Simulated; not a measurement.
# Yb4Br8, PBE: a self-consistent calculation at fixed positions

Program: an electronic-structure code (development build), plane waves with its own PAW datasets. The cell is strained, with displaced atoms. It was generated, and needn't be a real material.

## Input

Lengths are in Å, energies in eV and positions fractional. Keys for the starting density, mixing and convergence are left out.

```yaml
crystal:
  lattice:
    - [6.255365, 0.056943, -0.177704]
    - [-0.05761, 7.18813, 4.22184]
    - [-0.176649, -7.182666, 4.213175]
  atoms:
    - { symbol: Yb, position: [0.000948, 0.007292, 0.00943] }
    - { symbol: Yb, position: [0.994153, 0.486747, 0.500411] }
    - { symbol: Yb, position: [0.502391, 0.498275, 0.996926] }
    - { symbol: Yb, position: [0.493876, 0.995589, 0.502554] }
    - { symbol: Br, position: [0.270337, 0.665782, 0.325423] }
    - { symbol: Br, position: [0.257692, 0.164066, 0.824925] }
    - { symbol: Br, position: [0.739062, 0.825881, 0.168432] }
    - { symbol: Br, position: [0.730272, 0.334358, 0.668477] }
    - { symbol: Br, position: [0.761452, 0.328663, 0.16643] }
    - { symbol: Br, position: [0.764917, 0.83891, 0.677308] }
    - { symbol: Br, position: [0.229701, 0.166816, 0.332066] }
    - { symbol: Br, position: [0.230503, 0.673104, 0.827153] }
kpoints:
  mp_grid: { grid: [3, 3, 3], shift: [0.0, 0.5, 0.5] }
magnetization:
  spin_polarized: false
scf:
  occupations: { method: fermi_dirac }
  lower_state_search: "off"
hamiltonian:
  pseudopotentials: { kind: paw }
  xc: pbe
basis:
  ecutwfc: 420
```

## Result

- Free energy: -77467.7139 eV per cell, -6455.6428 eV per atom (its zero depends on the PAW datasets)
- Energy extrapolated to zero smearing: -77467.7025 eV per cell
- Valence electrons: 152
- k-points at the start of the run: 14
- Spin: not polarised

Electrons near each atom are the smooth valence density's integral over a sphere (radii in Å: Yb 1.40, Br 1.40). The spheres may overlap, only waves up to 11 Å⁻¹ are summed, and the values aren't ionic charges.

| Atom | Electrons |
|---|---|
| Yb 1 | 22.14 |
| Yb 2 | 22.12 |
| Yb 3 | 22.11 |
| Yb 4 | 22.11 |
| Br 5 | 6.17 |
| Br 6 | 6.16 |
| Br 7 | 6.16 |
| Br 8 | 6.17 |
| Br 9 | 6.18 |
| Br 10 | 6.16 |
| Br 11 | 6.20 |
| Br 12 | 6.17 |

Long-wave Fourier components of the smooth valence density, as the integral over the cell of the density times exp(-iG·r), in electrons:

| h k l | d, Å | Re | Im |
|---|---|---|---|
| 0 1 0 | 7.274 | 0.38 | -2.32 |
| 0 0 1 | 7.261 | 0.16 | -0.16 |
| 0 1 -1 | 7.184 | -0.05 | 1.34 |
| 1 0 0 | 6.247 | 0.27 | 0.21 |
| 1 0 -1 | 4.876 | 0.26 | 2.33 |
| 1 -1 0 | 4.835 | 0.37 | 0.90 |
| 1 1 -1 | 4.756 | 81.9 | 4.06 |
| 1 -1 1 | 4.674 | 81.8 | -1.89 |
| 1 1 0 | 4.649 | 0.73 | -5.05 |
| 1 0 1 | 4.607 | 0.21 | -0.97 |
| 0 1 1 | 4.213 | -0.16 | -0.32 |
| 0 2 -1 | 4.167 | 0.38 | -5.56 |
| 0 1 -2 | 4.160 | 0.00 | 0.34 |
| 0 2 0 | 3.637 | 56.5 | 2.69 |

This state isn't known to be the ground state.
